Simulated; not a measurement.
# TeAg2Na2O6, r2SCAN: a self-consistent calculation at fixed positions

Program: an electronic-structure code (development build), plane waves with its own PAW datasets. The cell is disordered. It was generated, and needn't be a real material.

## Input

Lengths are in Å, energies in eV and positions fractional. Keys for the starting density, mixing and convergence are left out.

```yaml
crystal:
  lattice:
    - [5.043737, 0.710539, 0.296977]
    - [-1.14489, 5.028199, -0.48565]
    - [0.800399, 0.430349, 5.703043]
  atoms:
    - { symbol: Te, position: [0.726151, 0.820642, 0.434095] }
    - { symbol: Ag, position: [0.103033, 0.404322, 0.412158] }
    - { symbol: Ag, position: [0.209142, 0.922497, 0.542804] }
    - { symbol: Na, position: [0.936245, 0.089549, 0.006369] }
    - { symbol: Na, position: [0.31415, 0.576396, 0.885737] }
    - { symbol: O, position: [0.528188, 0.451437, 0.190043] }
    - { symbol: O, position: [0.330565, 0.962786, 0.139475] }
    - { symbol: O, position: [0.543385, 0.147123, 0.303323] }
    - { symbol: O, position: [0.875934, 0.535315, 0.14375] }
    - { symbol: O, position: [0.645086, 0.400228, 0.485734] }
    - { symbol: O, position: [0.68006, 0.254671, 0.745321] }
kpoints:
  mp_grid: { grid: [4, 4, 3], shift: [0.0, 0.0, 0.0] }
magnetization:
  spin_polarized: false
scf:
  occupations: { method: fermi_dirac }
  lower_state_search: "off"
hamiltonian:
  pseudopotentials: { kind: paw }
  xc: r2scan
basis:
  ecutwfc: 500
```

## Result

- Free energy: -28571.0980 eV per cell, -2597.3725 eV per atom (its zero depends on the PAW datasets)
- Energy extrapolated to zero smearing: -28571.0392 eV per cell
- Valence electrons: 108
- k-points at the start of the run: 26
- Spin: not polarised

Electrons near each atom are the smooth valence density's integral over a sphere (radii in Å: Te 1.40, Ag 1.40, Na 1.40, O 0.95). The spheres may overlap, only waves up to 11 Å⁻¹ are summed, and the values aren't ionic charges.

| Atom | Electrons |
|---|---|
| Te 1 | 14.09 |
| Ag 2 | 18.04 |
| Ag 3 | 18.21 |
| Na 4 | 8.37 |
| Na 5 | 8.33 |
| O 6 | 5.44 |
| O 7 | 5.46 |
| O 8 | 5.50 |
| O 9 | 5.52 |
| O 10 | 5.53 |
| O 11 | 5.39 |

Long-wave Fourier components of the smooth valence density, as its integral over the cell times exp(-iG·r), in electrons:

| h k l | d, Å | Re | Im |
|---|---|---|---|
| 0 0 1 | 5.649 | -26.7 | -18.4 |
| 0 1 0 | 5.156 | -0.21 | -2.49 |
| 1 0 0 | 4.978 | 4.38 | -6.42 |
| 1 0 1 | 4.175 | 1.07 | 3.67 |
| 0 1 -1 | 3.874 | -0.92 | -10.2 |
| 0 1 1 | 3.746 | -6.79 | 0.15 |
| 1 -1 0 | 3.734 | -5.14 | -1.27 |
| 1 1 0 | 3.446 | 4.62 | -4.81 |
| 1 0 -1 | 3.410 | -8.60 | 4.49 |
| 1 -1 1 | 3.401 | 1.20 | 4.79 |
| 1 1 1 | 3.108 | 14.5 | 25.0 |
| 1 -1 -1 | 2.891 | 2.11 | 9.58 |
| 0 0 2 | 2.825 | 21.2 | 8.88 |
| 1 1 -1 | 2.800 | 16.7 | -15.7 |

This state isn't known to be the ground state.
